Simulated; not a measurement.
# Ge2ThRu2, a composed functional +U: a self-consistent calculation at fixed positions

Program: an electronic-structure code (development build), plane waves with its own PAW datasets. The cell matches entry 1539361 of the Crystallography Open Database, at 0.975 times its volume per atom.

## Input

Lengths are in Å, energies in eV and positions fractional. Keys for the starting density, mixing and convergence are left out.

```yaml
crystal:
  lattice:
    - [0.0, 4.228696, 0.0]
    - [4.228696, 0.0, 0.0]
    - [2.114348, 2.114348, -4.929842]
  atoms:
    - { symbol: Ge, position: [0.375, 0.375, 0.25] }
    - { symbol: Ge, position: [0.625, 0.625, 0.75] }
    - { symbol: Th, position: [0.0, 0.0, 0.0] }
    - { symbol: Ru, position: [0.75, 0.25, 0.5] }
    - { symbol: Ru, position: [0.25, 0.75, 0.5] }
kpoints:
  mp_grid: { grid: [5, 5, 4], shift: [0.0, 0.0, 0.0] }
magnetization:
  spin_polarized: false
scf:
  occupations: { method: fermi_dirac }
  lower_state_search: "off"
hamiltonian:
  pseudopotentials: { kind: paw }
  xc: { exchange: r2scan, correlation: pbesol }
  hubbard:
    projectors: all-electron-ortho-atomic
    sites: [{ species: Th, l: f, u_eff: 6.87 }]
basis:
  ecutwfc: 500
```

## Result

- Free energy: -33675.7407 eV per cell, -6735.1481 eV per atom (its zero depends on the PAW datasets)
- Energy extrapolated to zero smearing: -33675.7103 eV per cell
- Valence electrons: 72
- k-points at the start of the run: 33
- Spin: not polarised

Electrons near each atom are the smooth valence density's integral over a sphere (radii in Å: Ge 1.40, Th 1.40, Ru 1.40). The spheres may overlap, only waves up to 11 Å⁻¹ are summed, and the values aren't ionic charges.

| Atom | Electrons |
|---|---|
| Ge 1 | 13.64 |
| Ge 2 | 13.64 |
| Th 3 | 8.42 |
| Ru 4 | 15.51 |
| Ru 5 | 15.51 |

Eigenvalues of the Hubbard occupation matrices (for one spin):

- Th 3 5f: 0.01 0.01 0.02 0.02 0.02 0.02 0.02

Long-wave Fourier components of the smooth valence density, as its integral over the cell times exp(-iG·r), in electrons:

| h k l | d, Å | Re | Im |
|---|---|---|---|
| 0 0 1 | 4.930 | -18.9 | 0.00 |
| 0 1 0 | 3.886 | -9.83 | 0.00 |
| 0 1 1 | 3.886 | -9.83 | 0.00 |
| 1 0 0 | 3.886 | -9.83 | 0.00 |
| 1 0 1 | 3.886 | -9.83 | 0.00 |
| 1 1 1 | 2.990 | 3.63 | 0.00 |
| 1 -1 0 | 2.990 | 3.63 | 0.00 |
| 0 1 2 | 2.595 | 15.2 | 0.00 |
| 0 1 -1 | 2.595 | 15.2 | 0.00 |
| 1 0 2 | 2.595 | 15.2 | 0.00 |
| 1 0 -1 | 2.595 | 15.2 | 0.00 |
| 1 1 0 | 2.557 | 18.9 | 0.00 |
| 1 1 2 | 2.557 | 18.9 | 0.00 |
| 1 -1 1 | 2.557 | 18.9 | 0.00 |

This state isn't known to be the ground state.
